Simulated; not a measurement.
# FeS, a composed functional: a self-consistent calculation at fixed positions

Program: an electronic-structure code (development build), plane waves with its own PAW datasets. The cell is a known structure type with other elements put in, at an estimated volume. It was generated, and needn't be a real material.

## Input

Lengths are in Å, energies in eV and positions fractional. Keys for the starting density, mixing and convergence are left out.

```yaml
crystal:
  lattice:
    - [0.0, 2.544893, 2.544893]
    - [2.544893, 0.0, 2.544893]
    - [2.544893, 2.544893, 0.0]
  atoms:
    - { symbol: Fe, position: [0.0, 0.0, 0.0], spin: 4.0 }
    - { symbol: S, position: [0.5, 0.5, 0.5] }
kpoints:
  mp_grid: { grid: [4, 4, 4], shift: [0, 0, 0] }
magnetization:
  spin_polarized: true
scf:
  occupations: { method: cold, width: 0.0188 }
hamiltonian:
  pseudopotentials: { kind: paw }
  xc:
    exchange: pbe
    correlation: pbe
    exx: { coeff: 0.285, omega: 0.16 }
basis:
  ecutwfc: 420
```

## Result

The hybrid ran on the mesh above. Its free energy and density were then corrected to a 6×6×6 mesh, by adding the change that a PBE run showed between the two meshes.

- Free energy: -5382.9827 eV per cell, -2691.4913 eV per atom (its zero depends on the PAW datasets)
- Valence electrons: 22
- Spin: collinear
- Total spin moment of the cell: about 4.2 μB

Electrons near each atom are the smooth valence density's integral over a sphere (radii in Å: Fe 1.40, S 1.32). The spheres may overlap, only waves up to 11 Å⁻¹ are summed, and the values aren't ionic charges. The spin moments are the program's own, from other spheres that don't overlap.

| Atom | Electrons | Spin moment, μB |
|---|---|---|
| Fe 1 | 15.02 | 3.65 |
| S 2 | 5.54 | 0.18 |

Long-wave Fourier components of the smooth valence density, as the integral over the cell of the density times exp(-iG·r), in electrons:

| h k l | d, Å | Re | Im |
|---|---|---|---|
| 0 0 1 | 2.939 | 8.59 | 0.00 |
| 0 1 0 | 2.939 | 8.60 | 0.00 |
| 1 0 0 | 2.939 | 8.60 | 0.00 |
| 1 1 1 | 2.939 | 8.49 | 0.00 |
| 0 1 1 | 2.545 | 12.1 | 0.00 |
| 1 0 1 | 2.545 | 12.1 | 0.00 |
| 1 1 0 | 2.545 | 12.1 | 0.00 |
| 0 1 -1 | 1.800 | 8.14 | 0.00 |
| 1 0 -1 | 1.800 | 8.14 | 0.00 |
| 1 1 2 | 1.800 | 7.88 | 0.00 |
| 1 2 1 | 1.800 | 7.89 | 0.00 |
| 1 -1 0 | 1.800 | 8.14 | 0.00 |
| 2 1 1 | 1.800 | 7.89 | 0.00 |
| 0 1 2 | 1.535 | 6.26 | 0.00 |

This state isn't known to be the ground state. The atoms' spin moments are those before the correction to the finer mesh. A hybrid can settle in a wrong state on a partly filled d or f shell, so these values are doubtful.
